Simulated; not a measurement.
# S2Au2, PBE: a self-consistent calculation at fixed positions

Program: an electronic-structure code (development build), plane waves with its own PAW datasets. The cell is a known structure type with other elements put in, at an estimated volume. It was generated, and needn't be a real material.

## Input

Lengths are in Å, energies in eV and positions fractional. Keys for the starting density, mixing and convergence are left out.

```yaml
crystal:
  lattice:
    - [2.073574, 3.591533, 0.0]
    - [-2.073574, 3.591533, 0.0]
    - [0.0, 0.0, 6.887962]
  atoms:
    - { symbol: S, position: [0.3333, 0.3334, 0.25] }
    - { symbol: S, position: [0.6666, 0.6667, 0.75] }
    - { symbol: Au, position: [0.0, 0.0, 0.0] }
    - { symbol: Au, position: [0.0, 0.0, 0.5] }
kpoints:
  mp_grid: { grid: [5, 5, 3], shift: [0.0, 0.0, 0.0] }
magnetization:
  spin_polarized: false
scf:
  occupations: { method: fermi_dirac, width: 0.0673 }
  lower_state_search: "off"
hamiltonian:
  pseudopotentials: { kind: paw }
  xc: pbe
basis:
  ecutwfc: 420
```

## Result

- Free energy: -28100.0033 eV per cell, -7025.0008 eV per atom (its zero depends on the PAW datasets)
- Energy extrapolated to zero smearing: -28099.9727 eV per cell
- Valence electrons: 50
- k-points at the start of the run: 18
- Spin: not polarised

Electrons near each atom are the smooth valence density's integral over a sphere (radii in Å: S 1.32, Au 1.40). The spheres may overlap, only waves up to 11 Å⁻¹ are summed, and the values aren't ionic charges.

| Atom | Electrons |
|---|---|
| S 1 | 4.91 |
| S 2 | 4.91 |
| Au 3 | 17.46 |
| Au 4 | 17.46 |

Long-wave Fourier components of the smooth valence density, as its integral over the cell times exp(-iG·r), in electrons:

| h k l | d, Å | Re | Im |
|---|---|---|---|
| 0 1 0 | 3.591 | 23.4 | 0.00 |
| 1 0 0 | 3.591 | 23.4 | 0.00 |
| 1 1 0 | 3.591 | 23.4 | 0.00 |
| 0 0 2 | 3.444 | 19.8 | 0.00 |
| 0 1 1 | 3.185 | -4.81 | 0.00 |
| 0 1 -1 | 3.185 | 4.81 | 0.00 |
| 1 0 1 | 3.185 | -4.81 | 0.00 |
| 1 0 -1 | 3.185 | 4.81 | 0.00 |
| 1 1 1 | 3.185 | 4.81 | 0.00 |
| 1 1 -1 | 3.185 | -4.81 | 0.00 |
| 0 1 2 | 2.486 | 21.0 | 0.00 |
| 0 1 -2 | 2.486 | 21.0 | 0.00 |
| 1 0 2 | 2.486 | 21.0 | 0.00 |
| 1 0 -2 | 2.486 | 21.0 | 0.00 |

This state isn't known to be the ground state.
